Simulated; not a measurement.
# Br2H4Ca, r2SCAN: a self-consistent calculation at fixed positions

Program: an electronic-structure code (development build), plane waves with its own PAW datasets. The cell is a known structure type with other elements put in, then strained and with its atoms displaced. It was generated, and needn't be a real material.

## Input

Lengths are in Å, energies in eV and positions fractional. Keys for the starting density, mixing and convergence are left out.

```yaml
crystal:
  lattice:
    - [0.00586, 4.195893, 0.045098]
    - [4.237473, 0.00586, -0.042633]
    - [2.19195, 2.026528, -6.926945]
  atoms:
    - { symbol: Br, position: [0.366856, 0.410331, 0.290481] }
    - { symbol: Br, position: [0.623689, 0.646285, 0.715044] }
    - { symbol: H, position: [0.147261, 0.152471, 0.68243] }
    - { symbol: H, position: [0.869673, 0.821341, 0.307215] }
    - { symbol: Ca, position: [0.986665, 0.001572, 0.005615] }
    - { symbol: H, position: [0.451569, 0.007089, 0.025216] }
    - { symbol: H, position: [0.973631, 0.524411, 0.002702] }
kpoints:
  mp_grid: { grid: [5, 5, 3], shift: [0.0, 0.0, 0.0] }
magnetization:
  spin_polarized: false
scf:
  occupations: { method: fermi_dirac, width: 0.1121 }
  lower_state_search: "off"
hamiltonian:
  pseudopotentials: { kind: paw }
  xc: r2scan
basis:
  ecutwfc: 500
```

## Result

- Free energy: -7466.9783 eV per cell, -1066.7112 eV per atom (its zero depends on the PAW datasets)
- Energy extrapolated to zero smearing: -7466.8800 eV per cell
- Valence electrons: 28
- k-points at the start of the run: 38
- Spin: not polarised

Electrons near each atom are the smooth valence density's integral over a sphere (radii in Å: Br 1.40, H 0.66, Ca 1.40). The spheres may overlap, only waves up to 11 Å⁻¹ are summed, and the values aren't ionic charges.

| Atom | Electrons |
|---|---|
| Br 1 | 5.80 |
| Br 2 | 5.82 |
| H 3 | 0.46 |
| H 4 | 0.49 |
| Ca 5 | 8.53 |
| H 6 | 0.60 |
| H 7 | 0.59 |

Long-wave Fourier components of the smooth valence density, as its integral over the cell times exp(-iG·r), in electrons:

| h k l | d, Å | Re | Im |
|---|---|---|---|
| 0 0 1 | 6.926 | 6.96 | -0.43 |
| 0 1 1 | 4.075 | 3.73 | 0.55 |
| 1 0 0 | 4.039 | 1.94 | 0.26 |
| 0 1 0 | 4.029 | 1.44 | 1.25 |
| 1 0 1 | 3.991 | 2.95 | 0.21 |
| 0 0 2 | 3.463 | 0.52 | -0.57 |
| 0 1 2 | 3.154 | 10.3 | -2.03 |
| 1 0 -1 | 3.139 | 9.83 | 0.86 |
| 0 1 -1 | 3.091 | 9.30 | -0.51 |
| 1 0 2 | 3.072 | 9.95 | 0.12 |
| 1 1 1 | 2.986 | 10.6 | -0.65 |
| 1 -1 0 | 2.976 | 10.7 | 1.00 |
| 1 -1 -1 | 2.764 | 2.41 | -0.13 |
| 1 1 0 | 2.743 | 3.63 | 0.20 |

This state isn't known to be the ground state.
